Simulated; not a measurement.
# TbN4H12, r2SCAN: a self-consistent calculation at fixed positions

Program: an electronic-structure code (development build), plane waves with its own PAW datasets. The system is an isolated atom, molecule or cluster in a periodic box.

## Input

Lengths are in Å, energies in eV and positions fractional. Keys for the starting density, mixing and convergence are left out.

```yaml
crystal:
  lattice:
    - [16.224665, 0.0, 0.0]
    - [0.0, 16.224665, 0.0]
    - [0.0, 0.0, 16.224665]
  atoms:
    - { symbol: Tb, position: [0.5, 0.5, 0.5] }
    - { symbol: "N", position: [0.664640491, 0.5, 0.5] }
    - { symbol: H, position: [0.6872727, 0.5, 0.558652143] }
    - { symbol: H, position: [0.6872727, 0.449205754, 0.470673929] }
    - { symbol: H, position: [0.6872727, 0.550794246, 0.470673929] }
    - { symbol: "N", position: [0.5, 0.664640491, 0.5] }
    - { symbol: H, position: [0.5, 0.6872727, 0.558652143] }
    - { symbol: H, position: [0.550794246, 0.6872727, 0.470673929] }
    - { symbol: H, position: [0.449205754, 0.6872727, 0.470673929] }
    - { symbol: "N", position: [0.335359509, 0.5, 0.5] }
    - { symbol: H, position: [0.3127273, 0.5, 0.558652143] }
    - { symbol: H, position: [0.3127273, 0.550794246, 0.470673929] }
    - { symbol: H, position: [0.3127273, 0.449205754, 0.470673929] }
    - { symbol: "N", position: [0.5, 0.335359509, 0.5] }
    - { symbol: H, position: [0.5, 0.3127273, 0.558652143] }
    - { symbol: H, position: [0.449205754, 0.3127273, 0.470673929] }
    - { symbol: H, position: [0.550794246, 0.3127273, 0.470673929] }
kpoints:
  mp_grid: { grid: [1, 1, 1], shift: [0.0, 0.0, 0.0] }
magnetization:
  spin_polarized: false
scf:
  occupations: { method: gaussian, width: 0.0406 }
hamiltonian:
  pseudopotentials: { kind: paw }
  xc: r2scan
basis:
  ecutwfc: 500
```

## Result

- Free energy: -11685.1172 eV per cell, -687.3598 eV per atom (its zero depends on the PAW datasets)
- Energy extrapolated to zero smearing: -11685.0961 eV per cell
- Valence electrons: 51
- k-points at the start of the run: 1 (the crystal's symmetry wasn't imposed)
- Spin: not polarised

Electrons near each atom are the smooth valence density's integral over a sphere (radii in Å: Tb 1.40, N 1.02, H 0.66). The spheres may overlap, only waves up to 11 Å⁻¹ are summed, and the values aren't ionic charges.

| Atom | Electrons |
|---|---|
| Tb 1 | 16.76 |
| N 2 | 5.48 |
| H 3 | 0.95 |
| H 4 | 0.95 |
| H 5 | 0.95 |
| N 6 | 5.48 |
| H 7 | 0.95 |
| H 8 | 0.95 |
| H 9 | 0.95 |
| N 10 | 5.48 |
| H 11 | 0.95 |
| H 12 | 0.95 |
| H 13 | 0.95 |
| N 14 | 5.48 |
| H 15 | 0.95 |
| H 16 | 0.95 |
| H 17 | 0.95 |

Long-wave Fourier components of the smooth valence density, as its integral over the cell times exp(-iG·r), in electrons:

| h k l | d, Å | Re | Im |
|---|---|---|---|
| 0 0 1 | 16.225 | -49.4 | -0.03 |
| 0 1 0 | 16.225 | -41.5 | 0.00 |
| 1 0 0 | 16.225 | -41.5 | 0.00 |
| 0 1 1 | 11.473 | 40.3 | -0.01 |
| 0 1 -1 | 11.473 | 40.3 | 0.01 |
| 1 0 1 | 11.473 | 40.3 | -0.01 |
| 1 0 -1 | 11.473 | 40.3 | 0.01 |
| 1 1 0 | 11.473 | 32.5 | 0.00 |
| 1 -1 0 | 11.473 | 32.6 | 0.00 |
| 1 1 1 | 9.367 | -31.6 | 0.02 |
| 1 1 -1 | 9.367 | -31.6 | -0.02 |
| 1 -1 1 | 9.367 | -31.7 | 0.01 |
| 1 -1 -1 | 9.367 | -31.7 | -0.01 |
| 0 0 2 | 8.112 | 45.5 | 0.15 |

This state isn't known to be the ground state.
